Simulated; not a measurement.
# NiCl2Li9Hg9, r2SCAN: a self-consistent calculation at fixed positions

Program: an electronic-structure code (development build), plane waves with its own PAW datasets. The cell is a stack of two films. It was generated, and needn't be a real material.

## Input

Lengths are in Å, energies in eV and positions fractional. Keys for the starting density, mixing and convergence are left out.

```yaml
crystal:
  lattice:
    - [3.397353, -0.028232, -0.006078]
    - [-0.847642, -3.155075, 0.018496]
    - [-0.065201, -0.195074, 36.631549]
  atoms:
    - { symbol: Ni, position: [0.089937, 0.150763, 0.071404] }
    - { symbol: Cl, position: [0.870128, 0.486859, 0.038316] }
    - { symbol: Cl, position: [0.505907, 0.850768, 0.118593] }
    - { symbol: Li, position: [0.874194, 0.102023, 0.222536] }
    - { symbol: Li, position: [0.849066, 0.015259, 0.320737] }
    - { symbol: Li, position: [0.768176, 0.032069, 0.410848] }
    - { symbol: Li, position: [0.850576, 0.052413, 0.507083] }
    - { symbol: Li, position: [0.895945, 0.037607, 0.593778] }
    - { symbol: Li, position: [0.942117, 0.045096, 0.688471] }
    - { symbol: Li, position: [0.834712, 0.129639, 0.779691] }
    - { symbol: Li, position: [0.820904, 0.044357, 0.873731] }
    - { symbol: Li, position: [0.897941, 0.0136, 0.967606] }
    - { symbol: Hg, position: [0.308047, 0.514146, 0.18414] }
    - { symbol: Hg, position: [0.343258, 0.613524, 0.272475] }
    - { symbol: Hg, position: [0.408006, 0.649436, 0.357062] }
    - { symbol: Hg, position: [0.376065, 0.557159, 0.45863] }
    - { symbol: Hg, position: [0.382644, 0.570502, 0.541999] }
    - { symbol: Hg, position: [0.344017, 0.567421, 0.64573] }
    - { symbol: Hg, position: [0.271964, 0.495507, 0.731433] }
    - { symbol: Hg, position: [0.356866, 0.540386, 0.832945] }
    - { symbol: Hg, position: [0.299158, 0.47402, 0.918192] }
kpoints:
  mp_grid: { grid: [6, 6, 1], shift: [0.5, 0.0, 0.5] }
magnetization:
  spin_polarized: false
scf:
  occupations: { method: fermi_dirac, width: 0.0107 }
  lower_state_search: "off"
hamiltonian:
  pseudopotentials: { kind: paw }
  xc: r2scan
basis:
  ecutwfc: 500
```

## Result

- Free energy: -134313.2947 eV per cell, -6395.8712 eV per atom (its zero depends on the PAW datasets)
- Energy extrapolated to zero smearing: -134313.2923 eV per cell
- Valence electrons: 239
- k-points at the start of the run: 18
- Spin: not polarised

Electrons near each atom are the smooth valence density's integral over a sphere (radii in Å: Ni 1.38, Cl 1.28, Li 1.40, Hg 1.40). The spheres may overlap, only waves up to 11 Å⁻¹ are summed, and the values aren't ionic charges.

| Atom | Electrons |
|---|---|
| Ni 1 | 17.76 |
| Cl 2 | 6.55 |
| Cl 3 | 6.22 |
| Li 4 | 3.07 |
| Li 5 | 3.32 |
| Li 6 | 2.78 |
| Li 7 | 3.09 |
| Li 8 | 2.63 |
| Li 9 | 3.15 |
| Li 10 | 2.75 |
| Li 11 | 2.98 |
| Li 12 | 2.51 |
| Hg 13 | 18.63 |
| Hg 14 | 18.63 |
| Hg 15 | 18.70 |
| Hg 16 | 18.63 |
| Hg 17 | 18.68 |
| Hg 18 | 18.63 |
| Hg 19 | 18.67 |
| Hg 20 | 18.63 |
| Hg 21 | 18.64 |

Long-wave Fourier components of the smooth valence density, as its integral over the cell times exp(-iG·r), in electrons:

| h k l | d, Å | Re | Im |
|---|---|---|---|
| 0 0 1 | 36.630 | -9.14 | -1.99 |
| 0 0 2 | 18.315 | -10.3 | 0.44 |
| 0 0 3 | 12.210 | -8.99 | 0.77 |
| 0 0 4 | 9.157 | -6.16 | -3.27 |
| 0 0 5 | 7.326 | -27.0 | -10.6 |
| 0 0 6 | 6.105 | -3.27 | -17.3 |
| 0 0 7 | 5.233 | -24.3 | -8.85 |
| 0 0 8 | 4.579 | -25.9 | 1.36 |
| 0 0 9 | 4.070 | -26.1 | 8.90 |
| 0 0 10 | 3.663 | -50.7 | -1.04 |
| 0 0 11 | 3.330 | 89.7 | -14.4 |
| 1 0 0 | 3.288 | -43.6 | -89.2 |
| 1 0 -1 | 3.275 | 25.3 | 2.41 |
| 1 0 1 | 3.275 | 37.2 | 6.95 |

This state isn't known to be the ground state.
